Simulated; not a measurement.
# Eu2Sn2Mo, PBE: a self-consistent calculation at fixed positions

Program: an electronic-structure code (development build), plane waves with its own PAW datasets. The cell is a crystal's, with a point defect. It was generated, and needn't be a real material.

## Input

Lengths are in Å, energies in eV and positions fractional. Keys for the starting density, mixing and convergence are left out.

```yaml
crystal:
  lattice:
    - [4.157849, 0.008886, -0.020649]
    - [0.008886, 4.176838, 0.015887]
    - [-0.042356, 0.032588, 8.585273]
  atoms:
    - { symbol: Eu, position: [0.238336, 0.318076, 0.678202], spin: 7.0 }
    - { symbol: Eu, position: [0.797483, 0.791007, 0.313986], spin: 7.0 }
    - { symbol: Sn, position: [0.166468, 0.293444, 0.029752], spin: 0.0 }
    - { symbol: Sn, position: [0.765243, 0.801362, 0.956369], spin: 0.0 }
    - { symbol: Mo, position: [0.237044, 0.276955, 0.339197], spin: 2.0 }
  symmetry: { detect: false, time_reversal: true }
kpoints:
  mp_grid: { grid: [4, 4, 2], shift: [0.5, 0.0, 0.5] }
magnetization:
  spin_polarized: true
scf:
  occupations: { method: cold, width: 0.1178 }
  lower_state_search: "off"
hamiltonian:
  pseudopotentials: { kind: paw }
  xc: pbe
basis:
  ecutwfc: 420
```

## Result

- Free energy: -34534.6139 eV per cell, -6906.9228 eV per atom (its zero depends on the PAW datasets)
- Energy extrapolated to zero smearing: -34534.6342 eV per cell
- Valence electrons: 76
- k-points at the start of the run: 16
- Spin: collinear
- Total spin moment of the cell: about 13.0 μB

Electrons near each atom are the smooth valence density's integral over a sphere (radii in Å: Eu 1.40, Sn 1.40, Mo 1.40). The spheres may overlap, only waves up to 11 Å⁻¹ are summed, and the values aren't ionic charges. The spin moments are the program's own, from other spheres that don't overlap.

| Atom | Electrons | Spin moment, μB |
|---|---|---|
| Eu 1 | 14.81 | 6.79 |
| Eu 2 | 14.96 | 6.45 |
| Sn 3 | 12.43 | 0.03 |
| Sn 4 | 12.32 | 0.01 |
| Mo 5 | 12.64 | -0.86 |

Long-wave Fourier components of the smooth valence density, as its integral over the cell times exp(-iG·r), in electrons:

| h k l | d, Å | Re | Im |
|---|---|---|---|
| 0 0 1 | 8.585 | 5.38 | -10.3 |
| 0 0 2 | 4.292 | -2.22 | 10.3 |
| 0 1 0 | 4.177 | -3.17 | -9.42 |
| 1 0 0 | 4.158 | 11.5 | -9.22 |
| 0 1 1 | 3.767 | 9.69 | 0.51 |
| 1 0 -1 | 3.757 | -4.75 | 10.4 |
| 0 1 -1 | 3.745 | -5.33 | 9.11 |
| 1 0 1 | 3.727 | 11.7 | 3.03 |
| 0 1 2 | 3.005 | -12.2 | 7.45 |
| 1 0 -2 | 3.001 | 15.8 | 2.29 |
| 0 1 -2 | 2.982 | 15.1 | -4.29 |
| 1 0 2 | 2.972 | -12.2 | 4.23 |
| 1 1 0 | 2.953 | -39.8 | 10.3 |
| 1 -1 0 | 2.940 | 38.6 | 13.7 |

This state isn't known to be the ground state.
